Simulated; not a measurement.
# CeSn, PBE: a self-consistent calculation at fixed positions

Program: an electronic-structure code (development build), plane waves with its own PAW datasets. The cell is a known structure type with other elements put in, then strained and with its atoms displaced. It was generated, and needn't be a real material.

## Input

Lengths are in Å, energies in eV and positions fractional. Keys for the starting density, mixing and convergence are left out.

```yaml
crystal:
  lattice:
    - [3.757212, 0.008081, -0.007149]
    - [0.008081, 3.748552, -0.000522]
    - [-0.007149, -0.000522, 3.77193]
  atoms:
    - { symbol: Ce, position: [0.929, 0.99258, 0.052736] }
    - { symbol: Sn, position: [0.440225, 0.518948, 0.475559] }
kpoints:
  mp_grid: { grid: [5, 5, 5], shift: [0.5, 0.5, 0.0] }
magnetization:
  spin_polarized: false
scf:
  occupations: { method: fermi_dirac }
  lower_state_search: "off"
hamiltonian:
  pseudopotentials: { kind: paw }
  xc: pbe
basis:
  ecutwfc: 420
```

## Result

- Free energy: -12600.6519 eV per cell, -6300.3260 eV per atom (its zero depends on the PAW datasets)
- Energy extrapolated to zero smearing: -12600.5420 eV per cell
- Valence electrons: 26
- k-points at the start of the run: 63
- Spin: not polarised

Electrons near each atom are the smooth valence density's integral over a sphere (radii in Å: Ce 1.40, Sn 1.40). The spheres may overlap, only waves up to 11 Å⁻¹ are summed, and the values aren't ionic charges.

| Atom | Electrons |
|---|---|
| Ce 1 | 9.43 |
| Sn 2 | 12.41 |

Long-wave Fourier components of the smooth valence density, as its integral over the cell times exp(-iG·r), in electrons:

| h k l | d, Å | Re | Im |
|---|---|---|---|
| 0 0 1 | 3.772 | -3.66 | -3.62 |
| 1 0 0 | 3.757 | -3.37 | -0.84 |
| 0 1 0 | 3.748 | -3.37 | 1.47 |
| 1 0 -1 | 2.667 | 9.70 | 4.15 |
| 1 1 0 | 2.659 | 10.2 | 3.54 |
| 0 1 -1 | 2.659 | 10.3 | -0.63 |
| 0 1 1 | 2.659 | 10.7 | -0.76 |
| 1 0 1 | 2.657 | 9.84 | 4.08 |
| 1 -1 0 | 2.648 | 9.64 | 4.81 |
| 1 1 -1 | 2.176 | -4.22 | 1.00 |
| 1 1 1 | 2.171 | -3.13 | -1.94 |
| 1 -1 -1 | 2.170 | -3.79 | -0.48 |
| 1 -1 1 | 2.165 | -2.41 | -3.29 |
| 0 0 2 | 1.886 | 5.43 | 0.72 |

This state isn't known to be the ground state.
